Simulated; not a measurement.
# Rb2PtCl6, a composed functional: a self-consistent calculation at fixed positions

Program: an electronic-structure code (development build), plane waves with its own PAW datasets. The cell is disordered. It was generated, and needn't be a real material.

## Input

Lengths are in Å, energies in eV and positions fractional. Keys for the starting density, mixing and convergence are left out.

```yaml
crystal:
  lattice:
    - [5.596678, -0.498864, -0.758866]
    - [-0.566578, 6.986786, 4.033956]
    - [-0.279601, -0.978294, 5.904655]
  atoms:
    - { symbol: Rb, position: [0.531928, 0.458833, 0.769471] }
    - { symbol: Rb, position: [0.135734, 0.619284, 0.140147] }
    - { symbol: Pt, position: [0.195008, 0.135592, 0.226114] }
    - { symbol: Cl, position: [0.452961, 0.021287, 0.926809] }
    - { symbol: Cl, position: [0.641969, 0.307939, 0.358366] }
    - { symbol: Cl, position: [0.149053, 0.797085, 0.557818] }
    - { symbol: Cl, position: [0.601453, 0.906396, 0.642314] }
    - { symbol: Cl, position: [0.724347, 0.794114, 0.277279] }
    - { symbol: Cl, position: [0.978154, 0.132535, 0.780187] }
kpoints:
  mp_grid: { grid: [3, 3, 3], shift: [0.5, 0.0, 0.0] }
magnetization:
  spin_polarized: false
scf:
  occupations: { method: methfessel_paxton, width: 0.0153 }
  lower_state_search: "off"
hamiltonian:
  pseudopotentials: { kind: paw }
  xc: { exchange: r2scan, correlation: pbe }
basis:
  ecutwfc: 500
```

## Result

- Free energy: -25595.2949 eV per cell, -2843.9217 eV per atom (its zero depends on the PAW datasets)
- Energy extrapolated to zero smearing: -25595.2949 eV per cell
- Valence electrons: 78
- k-points at the start of the run: 14
- Spin: not polarised

Electrons near each atom are the smooth valence density's integral over a sphere (radii in Å: Rb 1.40, Pt 1.40, Cl 1.28). The spheres may overlap, only waves up to 11 Å⁻¹ are summed, and the values aren't ionic charges.

| Atom | Electrons |
|---|---|
| Rb 1 | 7.47 |
| Rb 2 | 7.46 |
| Pt 3 | 16.46 |
| Cl 4 | 6.06 |
| Cl 5 | 6.17 |
| Cl 6 | 6.12 |
| Cl 7 | 6.03 |
| Cl 8 | 6.12 |
| Cl 9 | 6.10 |

Long-wave Fourier components of the smooth valence density, as its integral over the cell times exp(-iG·r), in electrons:

| h k l | d, Å | Re | Im |
|---|---|---|---|
| 0 1 0 | 7.458 | 14.9 | -5.02 |
| 0 0 1 | 5.578 | 0.14 | -9.20 |
| 1 0 0 | 5.515 | -2.61 | -9.97 |
| 0 1 1 | 5.407 | -4.71 | -7.04 |
| 1 -1 0 | 4.837 | 8.34 | -7.06 |
| 1 -1 -1 | 4.357 | 8.72 | 8.59 |
| 1 0 -1 | 4.127 | 11.1 | 1.90 |
| 1 1 0 | 4.118 | -2.05 | -5.82 |
| 0 1 -1 | 3.892 | 4.45 | -2.31 |
| 1 0 1 | 3.744 | -8.61 | -15.0 |
| 0 2 0 | 3.729 | -2.36 | -8.98 |
| 0 2 1 | 3.721 | -4.15 | -0.23 |
| 1 1 1 | 3.503 | -9.44 | 9.41 |
| 1 -2 -1 | 3.480 | 5.78 | 25.4 |

This state isn't known to be the ground state.
